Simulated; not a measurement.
# F6MoNa, PBEsol with spin-orbit coupling: a self-consistent calculation at fixed positions

Program: an electronic-structure code (development build), plane waves with its own PAW datasets. The cell matches entry 1535938 of the Crystallography Open Database, at 0.980 times its volume per atom.

## Input

Lengths are in Å, energies in eV and positions fractional. Keys for the starting density, mixing and convergence are left out.

```yaml
crystal:
  lattice:
    - [0.0, 4.069117, 4.069117]
    - [4.069117, 0.0, 4.069117]
    - [4.069117, 4.069117, 0.0]
  atoms:
    - { symbol: F, position: [0.788, 0.212, 0.212] }
    - { symbol: F, position: [0.212, 0.788, 0.212] }
    - { symbol: F, position: [0.212, 0.788, 0.788] }
    - { symbol: F, position: [0.788, 0.212, 0.788] }
    - { symbol: F, position: [0.212, 0.212, 0.788] }
    - { symbol: F, position: [0.788, 0.788, 0.212] }
    - { symbol: Mo, position: [0.0, 0.0, 0.0], spin: 2, spin_axis: [-0.46309, 0.85909, -0.21798] }
    - { symbol: Na, position: [0.5, 0.5, 0.5] }
kpoints:
  mp_grid: { grid: [4, 4, 4], shift: [0.0, 0.0, 0.0] }
magnetization:
  noncollinear: true
  spin_orbit: true
scf:
  occupations: { method: gaussian, width: 0.1131 }
hamiltonian:
  pseudopotentials: { kind: paw_fr }
  xc: pbesol
basis:
  ecutwfc: 420
```

## Result

- Free energy: -11178.3801 eV per cell, -1397.2975 eV per atom (its zero depends on the PAW datasets)
- Energy extrapolated to zero smearing: -11178.3505 eV per cell
- Valence electrons: 65
- k-points at the start of the run: 36
- Spin: spinor wavefunctions
- Total spin moment of the cell: about (-0.5, 0.8, -0.2) μB

Electrons near each atom are the smooth valence density's integral over a sphere (radii in Å: F 0.96, Mo 1.40, Na 1.40). The spheres may overlap, only waves up to 11 Å⁻¹ are summed, and the values aren't ionic charges. The spin moments are the program's own, under a smooth weight round each atom that overlaps its neighbours', so an atom can show some of a neighbour's spin and they needn't add up to the total.

| Atom | Electrons | Spin moment (x, y, z), μB |
|---|---|---|
| F 1 | 6.87 | -0.06, 0.10, -0.03 |
| F 2 | 6.87 | -0.06, 0.10, -0.03 |
| F 3 | 6.87 | -0.06, 0.10, -0.03 |
| F 4 | 6.87 | -0.06, 0.10, -0.03 |
| F 5 | 6.87 | -0.06, 0.10, -0.03 |
| F 6 | 6.87 | -0.06, 0.10, -0.03 |
| Mo 7 | 16.54 | -0.29, 0.55, -0.14 |
| Na 8 | 8.30 | 0.00, 0.00, 0.00 |

Long-wave Fourier components of the smooth valence density, as its integral over the cell times exp(-iG·r), in electrons:

| h k l | d, Å | Re | Im |
|---|---|---|---|
| 0 0 1 | 4.699 | 11.7 | 0.00 |
| 0 1 0 | 4.699 | 11.7 | 0.00 |
| 1 0 0 | 4.699 | 11.7 | 0.00 |
| 1 1 1 | 4.699 | 11.7 | 0.00 |
| 0 1 1 | 4.069 | 30.6 | 0.00 |
| 1 0 1 | 4.069 | 30.6 | 0.00 |
| 1 1 0 | 4.069 | 30.6 | 0.00 |
| 0 1 -1 | 2.877 | 5.47 | 0.00 |
| 1 0 -1 | 2.877 | 5.47 | 0.00 |
| 1 1 2 | 2.877 | 5.47 | 0.00 |
| 1 2 1 | 2.877 | 5.47 | 0.00 |
| 1 -1 0 | 2.877 | 5.47 | 0.00 |
| 2 1 1 | 2.877 | 5.47 | 0.00 |
| 1 1 -1 | 2.454 | -1.80 | 0.00 |

This state isn't known to be the ground state.
